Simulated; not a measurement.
# BrCs2Cl6, PBE: a self-consistent calculation at fixed positions

Program: an electronic-structure code (development build), plane waves with its own PAW datasets. The cell is a known structure type with other elements put in, at an estimated volume. It was generated, and needn't be a real material.

## Input

Lengths are in Å, energies in eV and positions fractional. Keys for the starting density, mixing and convergence are left out.

```yaml
crystal:
  lattice:
    - [0.0, 5.273449, 5.273449]
    - [5.273449, 0.0, 5.273449]
    - [5.273449, 5.273449, 0.0]
  atoms:
    - { symbol: Br, position: [0.0, 0.0, 0.0] }
    - { symbol: Cs, position: [0.25, 0.25, 0.25] }
    - { symbol: Cs, position: [0.75, 0.75, 0.75] }
    - { symbol: Cl, position: [0.765, 0.235, 0.235] }
    - { symbol: Cl, position: [0.235, 0.765, 0.235] }
    - { symbol: Cl, position: [0.235, 0.765, 0.765] }
    - { symbol: Cl, position: [0.765, 0.235, 0.765] }
    - { symbol: Cl, position: [0.235, 0.235, 0.765] }
    - { symbol: Cl, position: [0.765, 0.765, 0.235] }
kpoints:
  mp_grid: { grid: [3, 3, 3], shift: [0.0, 0.0, 0.0] }
magnetization:
  spin_polarized: false
scf:
  occupations: { method: fermi_dirac }
  lower_state_search: "off"
hamiltonian:
  pseudopotentials: { kind: paw }
  xc: pbe
basis:
  ecutwfc: 420
```

## Result

- Free energy: -20608.7269 eV per cell, -2289.8585 eV per atom (its zero depends on the PAW datasets)
- Energy extrapolated to zero smearing: -20608.6464 eV per cell
- Valence electrons: 67
- k-points at the start of the run: 4
- Spin: not polarised

Electrons near each atom are the smooth valence density's integral over a sphere (radii in Å: Br 1.40, Cs 1.40, Cl 1.28). The spheres may overlap, only waves up to 11 Å⁻¹ are summed, and the values aren't ionic charges.

| Atom | Electrons |
|---|---|
| Br 1 | 5.92 |
| Cs 2 | 6.68 |
| Cs 3 | 6.68 |
| Cl 4 | 6.12 |
| Cl 5 | 6.12 |
| Cl 6 | 6.12 |
| Cl 7 | 6.12 |
| Cl 8 | 6.12 |
| Cl 9 | 6.12 |

Long-wave Fourier components of the smooth valence density, as its integral over the cell times exp(-iG·r), in electrons:

| h k l | d, Å | Re | Im |
|---|---|---|---|
| 0 0 1 | 6.089 | 8.71 | 0.00 |
| 0 1 0 | 6.089 | 8.71 | 0.00 |
| 1 0 0 | 6.089 | 8.71 | 0.00 |
| 1 1 1 | 6.089 | 8.71 | 0.00 |
| 0 1 1 | 5.273 | 4.31 | 0.00 |
| 1 0 1 | 5.273 | 4.31 | 0.00 |
| 1 1 0 | 5.273 | 4.31 | 0.00 |
| 1 2 1 | 3.729 | 3.39 | 0.00 |
| 2 1 1 | 3.729 | 3.39 | 0.00 |
| 0 1 -1 | 3.729 | 3.39 | 0.00 |
| 1 0 -1 | 3.729 | 3.39 | 0.00 |
| 1 1 2 | 3.729 | 3.39 | 0.00 |
| 1 -1 0 | 3.729 | 3.39 | 0.00 |
| 0 1 2 | 3.180 | 2.14 | 0.00 |

This state isn't known to be the ground state.
